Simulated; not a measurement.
# C3Hf4, a composed functional: a self-consistent calculation at fixed positions

Program: an electronic-structure code (development build), plane waves with its own PAW datasets. The cell is a crystal's, with a point defect. It was generated, and needn't be a real material.

## Input

Lengths are in Å, energies in eV and positions fractional. Keys for the starting density, mixing and convergence are left out.

```yaml
crystal:
  lattice:
    - [-4.615475, 2.34345, 2.300676]
    - [2.356328, -2.440235, 4.795317]
    - [2.332373, 2.400573, -0.007853]
  atoms:
    - { symbol: C, position: [0.000568, 0.015724, 0.994254] }
    - { symbol: C, position: [0.003262, 0.505841, 0.490747] }
    - { symbol: C, position: [0.515409, 0.245383, 0.740577] }
    - { symbol: Hf, position: [0.245505, 0.347652, 0.15285] }
    - { symbol: Hf, position: [0.256948, 0.884024, 0.601186] }
    - { symbol: Hf, position: [0.75265, 0.121493, 0.39662] }
    - { symbol: Hf, position: [0.761995, 0.622411, 0.898597] }
kpoints:
  mp_grid: { grid: [4, 3, 6], shift: [0.5, 0.0, 0.0] }
magnetization:
  spin_polarized: false
scf:
  occupations: { method: fermi_dirac }
  lower_state_search: "off"
hamiltonian:
  pseudopotentials: { kind: paw }
  xc: { exchange: { slater: 0.44, rpw86: 0.56 }, correlation: pbe }
basis:
  ecutwfc: 420
```

## Result

- Free energy: -63213.8730 eV per cell, -9030.5533 eV per atom (its zero depends on the PAW datasets)
- Energy extrapolated to zero smearing: -63213.8243 eV per cell
- Valence electrons: 116
- k-points at the start of the run: 36
- Spin: not polarised

Electrons near each atom are the smooth valence density's integral over a sphere (radii in Å: C 1.06, Hf 1.40). The spheres may overlap, only waves up to 11 Å⁻¹ are summed, and the values aren't ionic charges.

| Atom | Electrons |
|---|---|
| C 1 | 3.88 |
| C 2 | 3.79 |
| C 3 | 3.85 |
| Hf 4 | 24.20 |
| Hf 5 | 24.03 |
| Hf 6 | 24.20 |
| Hf 7 | 24.03 |

Long-wave Fourier components of the smooth valence density, as its integral over the cell times exp(-iG·r), in electrons:

| h k l | d, Å | Re | Im |
|---|---|---|---|
| 0 1 0 | 5.777 | 4.10 | -7.17 |
| 1 0 0 | 5.362 | 5.19 | 0.22 |
| 1 -1 0 | 4.338 | 0.91 | -6.09 |
| 1 1 0 | 3.620 | -4.60 | -0.67 |
| 0 0 1 | 3.213 | -4.23 | -1.82 |
| 1 0 -1 | 3.175 | 6.09 | 7.09 |
| 0 1 -1 | 2.895 | -0.89 | 0.47 |
| 0 2 0 | 2.889 | -0.27 | -1.87 |
| 1 -1 -1 | 2.828 | 6.55 | 0.44 |
| 1 -2 0 | 2.758 | -58.0 | 6.93 |
| 1 1 -1 | 2.739 | -56.8 | -6.55 |
| 0 1 1 | 2.729 | -58.2 | 2.64 |
| 2 0 0 | 2.681 | -57.5 | 2.91 |
| 2 -1 0 | 2.618 | 0.55 | -0.21 |

This state isn't known to be the ground state.
